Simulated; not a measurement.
# Ca5Tl5, a composed functional: a self-consistent calculation at fixed positions

Program: an electronic-structure code (development build), plane waves with its own PAW datasets. The cell is a slab in vacuum. It was generated, and needn't be a real material.

## Input

Lengths are in Å, energies in eV and positions fractional. Keys for the starting density, mixing and convergence are left out.

```yaml
crystal:
  lattice:
    - [3.772117, 0.0, 0.0]
    - [-0.076834, 3.782758, 0.0]
    - [0.0, 0.0, 30.983612]
  atoms:
    - { symbol: Ca, position: [0.025614, 0.045, 0.030546] }
    - { symbol: Ca, position: [0.028491, 0.049638, 0.164575] }
    - { symbol: Ca, position: [0.069236, 0.135265, 0.285865] }
    - { symbol: Ca, position: [0.080593, 0.055528, 0.414973] }
    - { symbol: Ca, position: [0.170144, 0.118006, 0.542032] }
    - { symbol: Tl, position: [0.515419, 0.532049, 0.098704] }
    - { symbol: Tl, position: [0.522019, 0.575976, 0.232306] }
    - { symbol: Tl, position: [0.567527, 0.578342, 0.353319] }
    - { symbol: Tl, position: [0.610419, 0.570741, 0.482469] }
    - { symbol: Tl, position: [0.58667, 0.530857, 0.602842] }
kpoints:
  mp_grid: { grid: [5, 5, 1], shift: [0.5, 0.0, 0.0] }
magnetization:
  spin_polarized: false
scf:
  occupations: { method: fermi_dirac }
  lower_state_search: "off"
hamiltonian:
  pseudopotentials: { kind: paw }
  xc:
    exchange: { pbe: { weight: 1.0, kappa: 1.014, mu: 0.213 } }
    correlation: { pbe: { weight: 1.0, beta: 0.0362 } }
basis:
  ecutwfc: 420
```

## Result

- Free energy: -66438.6985 eV per cell, -6643.8698 eV per atom (its zero depends on the PAW datasets)
- Energy extrapolated to zero smearing: -66438.6050 eV per cell
- Valence electrons: 115
- k-points at the start of the run: 13
- Spin: not polarised

Electrons near each atom are the smooth valence density's integral over a sphere (radii in Å: Ca 1.40, Tl 1.40). The spheres may overlap, only waves up to 11 Å⁻¹ are summed, and the values aren't ionic charges.

| Atom | Electrons |
|---|---|
| Ca 1 | 8.35 |
| Ca 2 | 8.42 |
| Ca 3 | 8.50 |
| Ca 4 | 8.44 |
| Ca 5 | 8.51 |
| Tl 6 | 11.35 |
| Tl 7 | 11.42 |
| Tl 8 | 11.37 |
| Tl 9 | 11.39 |
| Tl 10 | 11.27 |

Long-wave Fourier components of the smooth valence density, as its integral over the cell times exp(-iG·r), in electrons:

| h k l | d, Å | Re | Im |
|---|---|---|---|
| 0 0 1 | 30.984 | -24.5 | -46.8 |
| 0 0 2 | 15.492 | 12.8 | -16.3 |
| 0 0 3 | 10.328 | -5.26 | 1.88 |
| 0 0 4 | 7.746 | -1.38 | -15.4 |
| 0 0 5 | 6.197 | 3.70 | -4.32 |
| 0 0 6 | 5.164 | -7.43 | -1.85 |
| 0 0 7 | 4.426 | -3.67 | -3.90 |
| 0 0 8 | 3.873 | 10.7 | 6.25 |
| 0 1 0 | 3.783 | -11.9 | -0.47 |
| 1 0 0 | 3.771 | -10.9 | 1.40 |
| 0 1 1 | 3.755 | 10.1 | 0.62 |
| 0 1 -1 | 3.755 | 8.80 | -2.65 |
| 1 0 1 | 3.744 | 7.72 | -1.74 |
| 1 0 -1 | 3.744 | 10.9 | -4.06 |

This state isn't known to be the ground state.
